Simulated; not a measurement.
# HfS5, HSE06: a self-consistent calculation at fixed positions

Program: an electronic-structure code (development build), plane waves with its own PAW datasets. The cell is a known structure type with other elements put in, then strained and with its atoms displaced. It was generated, and needn't be a real material.

## Input

Lengths are in Å, energies in eV and positions fractional. Keys for the starting density, mixing and convergence are left out.

```yaml
crystal:
  lattice:
    - [0.041716, 0.016588, 5.221578]
    - [3.854555, -3.756481, 2.629109]
    - [3.820825, 3.764467, -2.568281]
  atoms:
    - { symbol: Hf, position: [0.99762, 0.976088, 0.983483] }
    - { symbol: S, position: [0.092507, 0.187897, 0.400665] }
    - { symbol: S, position: [0.276935, 0.605992, 0.154289] }
    - { symbol: S, position: [0.867292, 0.838499, 0.562336] }
    - { symbol: S, position: [0.717139, 0.384502, 0.82847] }
    - { symbol: S, position: [0.489992, 0.031452, 0.009017] }
kpoints:
  mp_grid: { grid: [3, 2, 2], shift: [0, 0, 0] }
magnetization:
  spin_polarized: false
scf:
  occupations: { method: fermi_dirac, width: 0.1215 }
hamiltonian:
  pseudopotentials: { kind: paw }
  xc: hse06
basis:
  ecutwfc: 420
```

## Result

The hybrid ran on the mesh above. Its free energy and density were then corrected to a 4×4×4 mesh, by adding the change that a PBE run showed between the two meshes.

- Free energy: -20230.1327 eV per cell, -3371.6888 eV per atom (its zero depends on the PAW datasets)
- Valence electrons: 56
- k-points at the start of the run: 8
- Spin: not polarised

Electrons near each atom are the smooth valence density's integral over a sphere (radii in Å: Hf 1.40, S 1.32). The spheres may overlap, only waves up to 11 Å⁻¹ are summed, and the values aren't ionic charges.

| Atom | Electrons |
|---|---|
| Hf 1 | 24.38 |
| S 2 | 4.90 |
| S 3 | 5.25 |
| S 4 | 5.00 |
| S 5 | 5.04 |
| S 6 | 5.05 |

Long-wave Fourier components of the smooth valence density, as its integral over the cell times exp(-iG·r), in electrons:

| h k l | d, Å | Re | Im |
|---|---|---|---|
| 0 0 1 | 5.383 | 23.7 | 1.38 |
| 0 1 0 | 5.372 | 23.7 | 1.94 |
| 1 1 0 | 4.349 | 21.1 | 4.24 |
| 1 0 0 | 4.305 | 21.4 | 0.75 |
| 1 0 -1 | 4.285 | 20.0 | -2.58 |
| 1 1 -1 | 4.279 | 21.0 | 1.26 |
| 0 1 1 | 3.837 | 17.8 | 3.99 |
| 0 1 -1 | 3.769 | 16.7 | 0.51 |
| 1 1 1 | 2.885 | 17.2 | 5.22 |
| 1 2 0 | 2.874 | 4.70 | 5.83 |
| 1 0 1 | 2.857 | 5.73 | 0.59 |
| 1 -1 -1 | 2.844 | 5.08 | -4.78 |
| 1 0 -2 | 2.840 | 17.9 | -3.94 |
| 1 2 -1 | 2.839 | 16.0 | 3.35 |

This state isn't known to be the ground state.
